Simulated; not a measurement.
# Nd4Sn2Nb10, a composed functional: a self-consistent calculation at fixed positions

Program: an electronic-structure code (development build), plane waves with its own PAW datasets. The cell is a known structure type with other elements put in, at an estimated volume. It was generated, and needn't be a real material.

## Input

Lengths are in Å, energies in eV and positions fractional. Keys for the starting density, mixing and convergence are left out.

```yaml
crystal:
  lattice:
    - [4.462861, 0.0, 0.0]
    - [2.231431, -8.279974, 0.0]
    - [0.0, 0.0, -9.093428]
  atoms:
    - { symbol: Nd, position: [0.79598, 0.40804, 0.75] }
    - { symbol: Nd, position: [0.20402, 0.59196, 0.25] }
    - { symbol: Nd, position: [0.0, 0.0, 0.0] }
    - { symbol: Nd, position: [0.0, 0.0, 0.5] }
    - { symbol: Sn, position: [0.44534, 0.10932, 0.75] }
    - { symbol: Sn, position: [0.55466, 0.89068, 0.25] }
    - { symbol: Nb, position: [0.18592, 0.62816, 0.89153] }
    - { symbol: Nb, position: [0.81408, 0.37184, 0.39153] }
    - { symbol: Nb, position: [0.81408, 0.37184, 0.10847] }
    - { symbol: Nb, position: [0.18592, 0.62816, 0.60847] }
    - { symbol: Nb, position: [0.34439, 0.31122, 0.98261] }
    - { symbol: Nb, position: [0.65561, 0.68878, 0.48261] }
    - { symbol: Nb, position: [0.65561, 0.68878, 0.01739] }
    - { symbol: Nb, position: [0.34439, 0.31122, 0.51739] }
    - { symbol: Nb, position: [0.60514, 0.78972, 0.75] }
    - { symbol: Nb, position: [0.39486, 0.21028, 0.25] }
kpoints:
  mp_grid: { grid: [4, 2, 2], shift: [0.0, 0.5, 0.0] }
magnetization:
  spin_polarized: false
scf:
  occupations: { method: cold, width: 0.0299 }
  lower_state_search: "off"
hamiltonian:
  pseudopotentials: { kind: paw }
  xc: { exchange: { rpw86: 0.34, pbe: 0.66 }, correlation: pbe }
basis:
  ecutwfc: 420
```

## Result

- Free energy: -87133.1213 eV per cell, -5445.8201 eV per atom (its zero depends on the PAW datasets)
- Energy extrapolated to zero smearing: -87133.1201 eV per cell
- Valence electrons: 214
- k-points at the start of the run: 8
- Spin: not polarised

Electrons near each atom are the smooth valence density's integral over a sphere (radii in Å: Nd 1.40, Sn 1.40, Nb 1.40). The spheres may overlap, only waves up to 11 Å⁻¹ are summed, and the values aren't ionic charges.

| Atom | Electrons |
|---|---|
| Nd 1 | 11.72 |
| Nd 2 | 11.72 |
| Nd 3 | 11.53 |
| Nd 4 | 11.53 |
| Sn 5 | 12.64 |
| Sn 6 | 12.64 |
| Nb 7 | 11.80 |
| Nb 8 | 11.80 |
| Nb 9 | 11.80 |
| Nb 10 | 11.80 |
| Nb 11 | 11.80 |
| Nb 12 | 11.80 |
| Nb 13 | 11.80 |
| Nb 14 | 11.80 |
| Nb 15 | 11.65 |
| Nb 16 | 11.65 |

Long-wave Fourier components of the smooth valence density, as its integral over the cell times exp(-iG·r), in electrons:

| h k l | d, Å | Re | Im |
|---|---|---|---|
| 0 1 0 | 8.280 | -20.8 | 0.00 |
| 0 1 1 | 6.122 | -9.09 | 0.00 |
| 0 1 -1 | 6.122 | 9.09 | 0.00 |
| 0 0 2 | 4.547 | 4.64 | 0.00 |
| 1 0 0 | 4.309 | -16.7 | 0.00 |
| 1 1 0 | 4.309 | -16.8 | 0.00 |
| 0 2 0 | 4.140 | -14.1 | 0.00 |
| 0 1 2 | 3.985 | -5.59 | 0.00 |
| 0 1 -2 | 3.985 | -5.59 | 0.00 |
| 1 0 1 | 3.894 | 2.75 | 0.00 |
| 1 0 -1 | 3.894 | -2.75 | 0.00 |
| 1 1 1 | 3.894 | -2.76 | 0.00 |
| 1 1 -1 | 3.894 | 2.76 | 0.00 |
| 0 2 1 | 3.768 | 14.5 | 0.00 |

This state isn't known to be the ground state.
